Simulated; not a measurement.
# Ti2Br4, PBEsol: a self-consistent calculation at fixed positions

Program: an electronic-structure code (development build), plane waves with its own PAW datasets. The cell is a known structure type with other elements put in, at an estimated volume. It was generated, and needn't be a real material.

## Input

Lengths are in Å, energies in eV and positions fractional. Keys for the starting density, mixing and convergence are left out.

```yaml
crystal:
  lattice:
    - [6.39285286, 0.0, 0.0]
    - [0.0, 6.39285286, 0.0]
    - [0.0, 0.0, 4.11666053]
  atoms:
    - { symbol: Ti, position: [0.0, 0.0, 0.0], spin: 1, spin_axis: [-0.62399, 0.58355, 0.51972] }
    - { symbol: Ti, position: [0.5, 0.5, 0.5], spin: 1, spin_axis: [-0.65867, 0.69034, 0.2993] }
    - { symbol: Br, position: [0.3053, 0.3053, 0.0] }
    - { symbol: Br, position: [0.1947, 0.8053, 0.5] }
    - { symbol: Br, position: [0.6947, 0.6947, 0.0] }
    - { symbol: Br, position: [0.8053, 0.1947, 0.5] }
kpoints:
  mp_grid: { grid: [3, 3, 5], shift: [0.0, 0.0, 0.0] }
magnetization:
  noncollinear: true
  spin_orbit: false
scf:
  occupations: { method: gaussian, width: 0.0166 }
hamiltonian:
  pseudopotentials: { kind: paw }
  xc: pbesol
basis:
  ecutwfc: 420
```

## Result

- Free energy: -15899.2552 eV per cell, -2649.8759 eV per atom (its zero depends on the PAW datasets)
- Energy extrapolated to zero smearing: -15899.2540 eV per cell
- Valence electrons: 52
- k-points at the start of the run: 9
- Spin: spinor wavefunctions
- Total spin moment of the cell: about (-2.6, 2.6, 1.6) μB

Electrons near each atom are the smooth valence density's integral over a sphere (radii in Å: Ti 1.40, Br 1.40). The spheres may overlap, only waves up to 11 Å⁻¹ are summed, and the values aren't ionic charges. The spin moments are the program's own, under a smooth weight round each atom that overlaps its neighbours', so an atom can show some of a neighbour's spin and they needn't add up to the total.

| Atom | Electrons | Spin moment (x, y, z), μB |
|---|---|---|
| Ti 1 | 10.65 | -0.94, 0.94, 0.60 |
| Ti 2 | 10.65 | -0.94, 0.94, 0.60 |
| Br 3 | 6.11 | 0.00, 0.00, 0.00 |
| Br 4 | 6.11 | 0.00, 0.00, 0.00 |
| Br 5 | 6.11 | 0.00, 0.00, 0.00 |
| Br 6 | 6.11 | 0.00, 0.00, 0.00 |

Long-wave Fourier components of the smooth valence density, as its integral over the cell times exp(-iG·r), in electrons:

| h k l | d, Å | Re | Im |
|---|---|---|---|
| 1 1 0 | 4.520 | 20.6 | 0.00 |
| 1 -1 0 | 4.520 | 20.6 | 0.00 |
| 0 1 1 | 3.461 | 11.1 | 0.00 |
| 0 1 -1 | 3.461 | 11.1 | 0.00 |
| 1 0 1 | 3.461 | 11.1 | 0.00 |
| 1 0 -1 | 3.461 | 11.1 | 0.00 |
| 0 2 0 | 3.196 | 5.65 | 0.00 |
| 2 0 0 | 3.196 | 5.65 | 0.00 |
| 1 1 1 | 3.044 | -10.3 | 0.00 |
| 1 1 -1 | 3.044 | -10.3 | 0.00 |
| 1 -1 1 | 3.044 | 10.3 | 0.00 |
| 1 -1 -1 | 3.044 | 10.3 | 0.00 |
| 1 2 0 | 2.859 | 6.27 | 0.00 |
| 1 -2 0 | 2.859 | -6.27 | 0.00 |

This state isn't known to be the ground state.
